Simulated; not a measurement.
# Ba2Co2O6, PBE +U: a self-consistent calculation at fixed positions

Program: an electronic-structure code (development build), plane waves with its own PAW datasets. The cell is a known structure type with other elements put in, at an estimated volume. It was generated, and needn't be a real material.

## Input

Lengths are in Å, energies in eV and positions fractional. Keys for the starting density, mixing and convergence are left out.

```yaml
crystal:
  lattice:
    - [3.9210631, 0.0, 0.0]
    - [0.02203678, 7.84208638, 0.0]
    - [0.01101839, 0.01098852, 3.92103324]
  atoms:
    - { symbol: Ba, position: [0.0, 0.0, 0.0] }
    - { symbol: Ba, position: [0.0, 0.5, 0.0] }
    - { symbol: Co, position: [0.4872, 0.2436, 0.4872] }
    - { symbol: Co, position: [0.4872, 0.7436, 0.4872] }
    - { symbol: O, position: [0.5109, 0.25545, 0.0193] }
    - { symbol: O, position: [0.5109, 0.75545, 0.0193] }
    - { symbol: O, position: [0.0193, 0.25545, 0.5109] }
    - { symbol: O, position: [0.0193, 0.75545, 0.5109] }
    - { symbol: O, position: [0.5109, 0.00965, 0.5109] }
    - { symbol: O, position: [0.5109, 0.50965, 0.5109] }
kpoints:
  mp_grid: { grid: [5, 3, 5], shift: [0.5, 0.5, 0.5] }
magnetization:
  spin_polarized: true
scf:
  occupations: { method: fermi_dirac }
hamiltonian:
  pseudopotentials: { kind: paw }
  xc: pbe
  hubbard:
    projectors: all-electron-ortho-atomic
    sites:
      - { species: Co, l: d, u_eff: 1.4 }
      - { species: O, l: p, u_eff: 2.51 }
    v: [{ species: [Co, O], l: [d, p], v: 0.61, r_cut: 2.207 }]
basis:
  ecutwfc: 420
```

## Result

- Free energy: -25550.7744 eV per cell, -2555.0774 eV per atom (its zero depends on the PAW datasets)
- Energy extrapolated to zero smearing: -25550.7154 eV per cell
- Valence electrons: 90
- k-points at the start of the run: 24
- Spin: collinear
- Total spin moment of the cell: about 5.5 μB

Electrons near each atom are the smooth valence density's integral over a sphere (radii in Å: Ba 1.40, Co 1.39, O 0.95). The spheres may overlap, only waves up to 11 Å⁻¹ are summed, and the values aren't ionic charges. The spin moments are the program's own, from other spheres that don't overlap.

| Atom | Electrons | Spin moment, μB |
|---|---|---|
| Ba 1 | 7.46 | 0.02 |
| Ba 2 | 7.46 | 0.02 |
| Co 3 | 17.45 | 1.95 |
| Co 4 | 17.45 | 1.95 |
| O 5 | 5.66 | 0.18 |
| O 6 | 5.66 | 0.18 |
| O 7 | 5.66 | 0.18 |
| O 8 | 5.66 | 0.18 |
| O 9 | 5.66 | 0.15 |
| O 10 | 5.66 | 0.15 |

Long-wave Fourier components of the smooth valence density, as its integral over the cell times exp(-iG·r), in electrons:

| h k l | d, Å | Re | Im |
|---|---|---|---|
| 0 0 1 | 3.921 | -27.3 | -2.08 |
| 1 0 0 | 3.921 | -27.3 | -2.08 |
| 0 2 0 | 3.921 | -27.3 | -2.08 |
| 1 0 1 | 2.776 | 20.9 | 5.92 |
| 0 2 1 | 2.776 | 20.9 | 5.92 |
| 1 2 0 | 2.776 | 20.9 | 5.92 |
| 1 0 -1 | 2.769 | 21.0 | 0.00 |
| 0 2 -1 | 2.769 | 21.0 | 0.00 |
| 1 -2 0 | 2.769 | 21.0 | 0.00 |
| 1 2 1 | 2.270 | 3.61 | -10.5 |
| 1 2 -1 | 2.262 | 3.57 | -3.54 |
| 1 -2 -1 | 2.262 | 3.57 | 3.54 |
| 1 -2 1 | 2.262 | 3.57 | -3.54 |
| 0 0 2 | 1.960 | 37.3 | -0.03 |

This state isn't known to be the ground state.
